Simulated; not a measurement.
# Y2O2S, r2SCAN: a self-consistent calculation at fixed positions

Program: an electronic-structure code (development build), plane waves with its own PAW datasets. The cell is a known structure type with other elements put in, then strained and with its atoms displaced. It was generated, and needn't be a real material.

## Input

Lengths are in Å, energies in eV and positions fractional. Keys for the starting density, mixing and convergence are left out.

```yaml
crystal:
  lattice:
    - [3.894654, -0.095647, -0.01346]
    - [-2.03016, 3.307309, 0.021733]
    - [-0.023286, 0.02997, 6.525982]
  atoms:
    - { symbol: "Y", position: [0.322948, 0.646929, 0.283879] }
    - { symbol: "Y", position: [0.645267, 0.270159, 0.681887] }
    - { symbol: O, position: [0.318339, 0.655995, 0.602512] }
    - { symbol: O, position: [0.72905, 0.351434, 0.358097] }
    - { symbol: S, position: [0.026836, 0.979118, 0.983478] }
kpoints:
  mp_grid: { grid: [6, 6, 3], shift: [0.0, 0.0, 0.0] }
magnetization:
  spin_polarized: false
scf:
  occupations: { method: fermi_dirac }
  lower_state_search: "off"
hamiltonian:
  pseudopotentials: { kind: paw }
  xc: r2scan
basis:
  ecutwfc: 500
```

## Result

- Free energy: -9773.7882 eV per cell, -1954.7576 eV per atom (its zero depends on the PAW datasets)
- Energy extrapolated to zero smearing: -9773.7882 eV per cell
- Valence electrons: 40
- k-points at the start of the run: 56
- Spin: not polarised

Electrons near each atom are the smooth valence density's integral over a sphere (radii in Å: Y 1.40, O 0.95, S 1.32). The spheres may overlap, only waves up to 11 Å⁻¹ are summed, and the values aren't ionic charges.

| Atom | Electrons |
|---|---|
| Y 1 | 9.19 |
| Y 2 | 9.09 |
| O 3 | 5.84 |
| O 4 | 5.84 |
| S 5 | 5.43 |

Long-wave Fourier components of the smooth valence density, as the integral over the cell of the density times exp(-iG·r), in electrons:

| h k l | d, Å | Re | Im |
|---|---|---|---|
| 0 0 1 | 6.526 | -8.58 | -1.09 |
| 1 -1 0 | 3.416 | -10.0 | 0.94 |
| 1 0 0 | 3.269 | -5.76 | -0.72 |
| 0 0 2 | 3.263 | -5.60 | -1.22 |
| 0 1 0 | 3.256 | -6.79 | -0.56 |
| 1 -1 -1 | 3.040 | 5.54 | -1.74 |
| 1 -1 1 | 3.013 | 12.0 | -1.07 |
| 1 0 -1 | 2.924 | 8.37 | 0.34 |
| 0 1 1 | 2.924 | 10.7 | 4.13 |
| 1 0 1 | 2.922 | 4.11 | -1.73 |
| 0 1 -1 | 2.903 | 3.74 | -2.44 |
| 1 -1 -2 | 2.372 | 2.54 | -1.26 |
| 1 -1 2 | 2.347 | 6.90 | 0.55 |
| 0 1 2 | 2.315 | 5.34 | 0.88 |

This state isn't known to be the ground state.
